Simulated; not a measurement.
# Cl6Ga2Br, r2SCAN: a self-consistent calculation at fixed positions

Program: an electronic-structure code (development build), plane waves with its own PAW datasets. The cell is a crystal's, with a point defect. It was generated, and needn't be a real material.

## Input

Lengths are in Å, energies in eV and positions fractional. Keys for the starting density, mixing and convergence are left out.

```yaml
crystal:
  lattice:
    - [0.031219, 6.897923, 0.295188]
    - [6.231047, -3.421755, -0.028687]
    - [-2.044328, 3.193919, -5.533205]
  atoms:
    - { symbol: Cl, position: [0.727238, 0.968346, 0.985945] }
    - { symbol: Cl, position: [0.246575, 0.995111, 0.997154] }
    - { symbol: Cl, position: [0.269941, 0.134035, 0.564426] }
    - { symbol: Cl, position: [0.749455, 0.800073, 0.378151] }
    - { symbol: Cl, position: [0.196237, 0.542566, 0.218514] }
    - { symbol: Cl, position: [0.84846, 0.433038, 0.787857] }
    - { symbol: Ga, position: [0.355313, 0.905008, 0.19055] }
    - { symbol: Ga, position: [0.644937, 0.056301, 0.758006] }
    - { symbol: Br, position: [0.40674, 0.392638, 0.304302] }
kpoints:
  mp_grid: { grid: [3, 3, 3], shift: [0.5, 0.0, 0.0] }
magnetization:
  spin_polarized: false
scf:
  occupations: { method: fermi_dirac }
  lower_state_search: "off"
hamiltonian:
  pseudopotentials: { kind: paw }
  xc: r2scan
basis:
  ecutwfc: 500
```

## Result

- Free energy: -16880.0408 eV per cell, -1875.5601 eV per atom (its zero depends on the PAW datasets)
- Energy extrapolated to zero smearing: -16879.9480 eV per cell
- Valence electrons: 75
- k-points at the start of the run: 14
- Spin: not polarised

Electrons near each atom are the smooth valence density's integral over a sphere (radii in Å: Cl 1.28, Ga 1.40, Br 1.40). The spheres may overlap, only waves up to 11 Å⁻¹ are summed, and the values aren't ionic charges.

| Atom | Electrons |
|---|---|
| Cl 1 | 6.25 |
| Cl 2 | 6.28 |
| Cl 3 | 6.22 |
| Cl 4 | 6.17 |
| Cl 5 | 6.17 |
| Cl 6 | 6.15 |
| Ga 7 | 12.25 |
| Ga 8 | 11.93 |
| Br 9 | 6.11 |

Long-wave Fourier components of the smooth valence density, as its integral over the cell times exp(-iG·r), in electrons:

| h k l | d, Å | Re | Im |
|---|---|---|---|
| 1 0 0 | 5.848 | -14.6 | -3.80 |
| 0 1 0 | 5.831 | 21.6 | 0.61 |
| 0 0 1 | 5.625 | 7.11 | -5.53 |
| 1 -1 1 | 5.539 | -14.7 | -6.42 |
| 1 -1 0 | 5.058 | -13.4 | 1.18 |
| 0 1 -1 | 5.056 | -6.21 | -2.57 |
| 1 0 1 | 4.733 | -23.0 | 3.63 |
| 1 0 -1 | 3.603 | 19.1 | -4.29 |
| 1 1 0 | 3.576 | -12.2 | 1.79 |
| 1 -2 1 | 3.549 | -8.89 | 4.75 |
| 0 1 1 | 3.473 | 20.0 | 8.26 |
| 2 -1 1 | 3.439 | 25.8 | -0.79 |
| 1 -1 2 | 3.346 | 15.1 | 2.79 |
| 1 1 -1 | 3.099 | 9.29 | -0.71 |

This state isn't known to be the ground state.
